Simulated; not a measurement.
# Eu6As6, r2SCAN: a self-consistent calculation at fixed positions

Program: an electronic-structure code (development build), plane waves with its own PAW datasets. The cell is a slab in vacuum. It was generated, and needn't be a real material.

## Input

Lengths are in Å, energies in eV and positions fractional. Keys for the starting density, mixing and convergence are left out.

```yaml
crystal:
  lattice:
    - [8.175732, 0.0, 0.0]
    - [-8.0e-05, 6.154402, 0.0]
    - [0.0, 0.0, 20.192093]
  atoms:
    - { symbol: Eu, position: [0.587657, 0.479637, 0.27795] }
    - { symbol: Eu, position: [0.105398, 0.485367, 0.164149] }
    - { symbol: Eu, position: [0.563979, 0.500753, 0.06043] }
    - { symbol: As, position: [0.929502, 0.297569, 0.058711] }
    - { symbol: As, position: [0.935026, 0.728433, 0.061101] }
    - { symbol: Eu, position: [0.782501, 0.999635, 0.164469] }
    - { symbol: Eu, position: [0.245804, 0.972938, 0.292812] }
    - { symbol: Eu, position: [0.227159, 0.024441, 0.049921] }
    - { symbol: As, position: [0.429446, 0.195902, 0.167612] }
    - { symbol: As, position: [0.415451, 0.795512, 0.175439] }
    - { symbol: As, position: [0.919312, 0.207455, 0.289738] }
    - { symbol: As, position: [0.920837, 0.817981, 0.289986] }
kpoints:
  mp_grid: { grid: [3, 3, 1], shift: [0.5, 0.5, 0.0] }
magnetization:
  spin_polarized: false
scf:
  occupations: { method: fermi_dirac }
  lower_state_search: standard
hamiltonian:
  pseudopotentials: { kind: paw }
  xc: r2scan
basis:
  ecutwfc: 500
```

## Result

- Free energy: -81832.1785 eV per cell, -6819.3482 eV per atom (its zero depends on the PAW datasets)
- Energy extrapolated to zero smearing: -81831.7405 eV per cell
- Valence electrons: 192
- k-points at the start of the run: 5
- Spin: not polarised

Electrons near each atom are the smooth valence density's integral over a sphere (radii in Å: Eu 1.40, As 1.40). The spheres may overlap, only waves up to 11 Å⁻¹ are summed, and the values aren't ionic charges.

| Atom | Electrons |
|---|---|
| Eu 1 | 14.64 |
| Eu 2 | 14.68 |
| Eu 3 | 14.66 |
| As 4 | 14.08 |
| As 5 | 14.05 |
| Eu 6 | 14.68 |
| Eu 7 | 14.73 |
| Eu 8 | 14.70 |
| As 9 | 14.17 |
| As 10 | 14.15 |
| As 11 | 14.08 |
| As 12 | 14.11 |

Long-wave Fourier components of the smooth valence density, as its integral over the cell times exp(-iG·r), in electrons:

| h k l | d, Å | Re | Im |
|---|---|---|---|
| 0 0 1 | 20.192 | 75.5 | -139 |
| 0 0 2 | 10.096 | -39.5 | -64.7 |
| 1 0 0 | 8.176 | 16.8 | 1.47 |
| 1 0 1 | 7.578 | 6.38 | -9.73 |
| 1 0 -1 | 7.578 | 3.66 | 5.70 |
| 0 0 3 | 6.731 | 6.39 | -5.96 |
| 1 0 2 | 6.354 | 2.60 | 5.34 |
| 1 0 -2 | 6.354 | 11.6 | -6.89 |
| 0 1 0 | 6.154 | 11.4 | -2.86 |
| 0 1 1 | 5.887 | -5.83 | -15.6 |
| 0 1 -1 | 5.887 | -3.70 | 9.84 |
| 0 1 2 | 5.255 | -16.6 | 3.12 |
| 0 1 -2 | 5.255 | -11.8 | -6.82 |
| 1 0 3 | 5.196 | 25.1 | 1.14 |

This state isn't known to be the ground state.
